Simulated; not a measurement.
# Ni3V, PBE: a self-consistent calculation at fixed positions

Program: an electronic-structure code (development build), plane waves with its own PAW datasets. The cell matches entry 1539396 of the Crystallography Open Database, at 0.986 times its volume per atom.

## Input

Lengths are in Å, energies in eV and positions fractional. Keys for the starting density, mixing and convergence are left out.

```yaml
crystal:
  lattice:
    - [0.0, 3.505781, 0.0]
    - [3.505781, 0.0, 0.0]
    - [1.75289, 1.75289, -3.575458]
  atoms:
    - { symbol: Ni, position: [0.5, 0.5, 0.0] }
    - { symbol: V, position: [0.0, 0.0, 0.0] }
    - { symbol: Ni, position: [0.75, 0.25, 0.5] }
    - { symbol: Ni, position: [0.25, 0.75, 0.5] }
kpoints:
  mp_grid: { grid: [6, 6, 5], shift: [0.5, 0.5, 0.0] }
magnetization:
  spin_polarized: false
scf:
  occupations: { method: fermi_dirac, width: 0.0909 }
  lower_state_search: "off"
hamiltonian:
  pseudopotentials: { kind: paw }
  xc: pbe
basis:
  ecutwfc: 420
```

## Result

- Free energy: -20432.5892 eV per cell, -5108.1473 eV per atom (its zero depends on the PAW datasets)
- Energy extrapolated to zero smearing: -20432.5491 eV per cell
- Valence electrons: 67
- k-points at the start of the run: 54
- Spin: not polarised

Electrons near each atom are the smooth valence density's integral over a sphere (radii in Å: Ni 1.38, V 1.40). The spheres may overlap, only waves up to 11 Å⁻¹ are summed, and the values aren't ionic charges.

| Atom | Electrons |
|---|---|
| Ni 1 | 18.19 |
| V 2 | 12.62 |
| Ni 3 | 18.14 |
| Ni 4 | 18.14 |

Long-wave Fourier components of the smooth valence density, as its integral over the cell times exp(-iG·r), in electrons:

| h k l | d, Å | Re | Im |
|---|---|---|---|
| 0 0 1 | 3.575 | -5.35 | 0.00 |
| 0 1 0 | 3.148 | -5.32 | 0.00 |
| 1 0 0 | 3.148 | -5.32 | 0.00 |
| 0 1 1 | 3.148 | -5.32 | 0.00 |
| 1 0 1 | 3.148 | -5.32 | 0.00 |
| 1 -1 0 | 2.479 | -5.15 | 0.00 |
| 1 1 1 | 2.479 | -5.15 | 0.00 |
| 1 -1 1 | 2.037 | 37.5 | 0.00 |
| 1 -1 -1 | 2.037 | 37.5 | 0.00 |
| 1 1 0 | 2.037 | 37.5 | 0.00 |
| 1 1 2 | 2.037 | 37.5 | 0.00 |
| 0 1 2 | 1.971 | -4.77 | 0.00 |
| 1 0 2 | 1.971 | -4.77 | 0.00 |
| 0 1 -1 | 1.971 | -4.77 | 0.00 |

This state isn't known to be the ground state.
